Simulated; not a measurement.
# BrCu, PBE with spin-orbit coupling: a self-consistent calculation at fixed positions

Program: an electronic-structure code (development build), plane waves with its own PAW datasets. The cell matches entry 1541526 of the Crystallography Open Database, at 0.966 times its volume per atom.

## Input

Lengths are in Å, energies in eV and positions fractional. Keys for the starting density, mixing and convergence are left out.

```yaml
crystal:
  lattice:
    - [0.0, 2.80958881, 2.80958881]
    - [2.80958881, 0.0, 2.80958881]
    - [2.80958881, 2.80958881, 0.0]
  atoms:
    - { symbol: Br, position: [0.0, 0.0, 0.0] }
    - { symbol: Cu, position: [0.25, 0.25, 0.25], spin: 1, spin_axis: [0.70711, 0.70711, 0.0] }
kpoints:
  mp_grid: { grid: [6, 6, 6], shift: [0.0, 0.0, 0.0] }
magnetization:
  noncollinear: true
  spin_orbit: true
scf:
  occupations: { method: fermi_dirac }
hamiltonian:
  pseudopotentials: { kind: paw_fr }
  xc: pbe
basis:
  ecutwfc: 420
```

## Result

- Free energy: -9409.5358 eV per cell, -4704.7679 eV per atom (its zero depends on the PAW datasets)
- Energy extrapolated to zero smearing: -9409.5350 eV per cell
- Valence electrons: 26
- k-points at the start of the run: 75
- Spin: spinor wavefunctions, with every site's spin moment under 0.01 μB

Electrons near each atom are the smooth valence density's integral over a sphere (radii in Å: Br 1.40, Cu 1.40). The spheres may overlap, only waves up to 11 Å⁻¹ are summed, and the values aren't ionic charges.

| Atom | Electrons |
|---|---|
| Br 1 | 6.25 |
| Cu 2 | 18.49 |

Long-wave Fourier components of the smooth valence density, as its integral over the cell times exp(-iG·r), in electrons:

| h k l | d, Å | Re | Im |
|---|---|---|---|
| 0 0 1 | 3.244 | 3.23 | -15.1 |
| 0 1 0 | 3.244 | 3.23 | -15.1 |
| 1 0 0 | 3.244 | 3.23 | -15.1 |
| 1 1 1 | 3.244 | 3.23 | 15.1 |
| 0 1 1 | 2.810 | -11.7 | 0.00 |
| 1 0 1 | 2.810 | -11.7 | 0.00 |
| 1 1 0 | 2.810 | -11.7 | 0.00 |
| 1 2 1 | 1.987 | 12.1 | 0.00 |
| 2 1 1 | 1.987 | 12.1 | 0.00 |
| 0 1 -1 | 1.987 | 12.1 | 0.00 |
| 1 0 -1 | 1.987 | 12.1 | 0.00 |
| 1 1 2 | 1.987 | 12.1 | 0.00 |
| 1 -1 0 | 1.987 | 12.1 | 0.00 |
| 0 1 2 | 1.694 | 0.15 | 9.88 |

This state isn't known to be the ground state.
